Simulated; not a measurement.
# O2SrI, r2SCAN: a self-consistent calculation at fixed positions

Program: an electronic-structure code (development build), plane waves with its own PAW datasets. The cell is a known structure type with other elements put in, at an estimated volume. It was generated, and needn't be a real material.

## Input

Lengths are in Å, energies in eV and positions fractional. Keys for the starting density, mixing and convergence are left out.

```yaml
crystal:
  lattice:
    - [3.85991, 0.0, 0.0]
    - [-1.929955, 3.34278, 0.0]
    - [0.0, -2.228516, 6.400412]
  atoms:
    - { symbol: O, position: [0.2416, 0.4832, 0.7248] }
    - { symbol: O, position: [0.7584, 0.5168, 0.2752] }
    - { symbol: Sr, position: [0.0, 0.0, 0.0] }
    - { symbol: I, position: [0.5, 0.0, 0.5] }
kpoints:
  mp_grid: { grid: [6, 6, 3], shift: [0.0, 0.0, 0.0] }
magnetization:
  spin_polarized: false
scf:
  occupations: { method: fermi_dirac }
  lower_state_search: "off"
hamiltonian:
  pseudopotentials: { kind: paw }
  xc: r2scan
basis:
  ecutwfc: 500
```

## Result

- Free energy: -12217.6744 eV per cell, -3054.4186 eV per atom (its zero depends on the PAW datasets)
- Energy extrapolated to zero smearing: -12217.6213 eV per cell
- Valence electrons: 39
- k-points at the start of the run: 34
- Spin: not polarised

Electrons near each atom are the smooth valence density's integral over a sphere (radii in Å: O 0.95, Sr 1.40, I 1.40). The spheres may overlap, only waves up to 11 Å⁻¹ are summed, and the values aren't ionic charges.

| Atom | Electrons |
|---|---|
| O 1 | 5.44 |
| O 2 | 5.44 |
| Sr 3 | 7.94 |
| I 4 | 14.77 |

Long-wave Fourier components of the smooth valence density, as its integral over the cell times exp(-iG·r), in electrons:

| h k l | d, Å | Re | Im |
|---|---|---|---|
| 0 0 1 | 6.400 | -8.68 | 0.00 |
| 1 0 0 | 3.293 | -5.18 | 0.00 |
| 1 -1 0 | 3.293 | -5.18 | 0.00 |
| 0 1 -1 | 3.293 | -5.18 | 0.00 |
| 0 0 2 | 3.200 | 6.50 | 0.00 |
| 0 1 0 | 3.157 | 6.10 | 0.00 |
| 1 0 -1 | 3.157 | 6.10 | 0.00 |
| 1 -1 1 | 3.157 | 6.10 | 0.00 |
| 0 1 -2 | 2.743 | 21.6 | 0.00 |
| 1 0 1 | 2.743 | 21.6 | 0.00 |
| 1 -1 -1 | 2.743 | 21.6 | 0.00 |
| 0 1 1 | 2.521 | -2.85 | 0.00 |
| 1 0 -2 | 2.521 | -2.85 | 0.00 |
| 1 -1 2 | 2.521 | -2.85 | 0.00 |

This state isn't known to be the ground state.
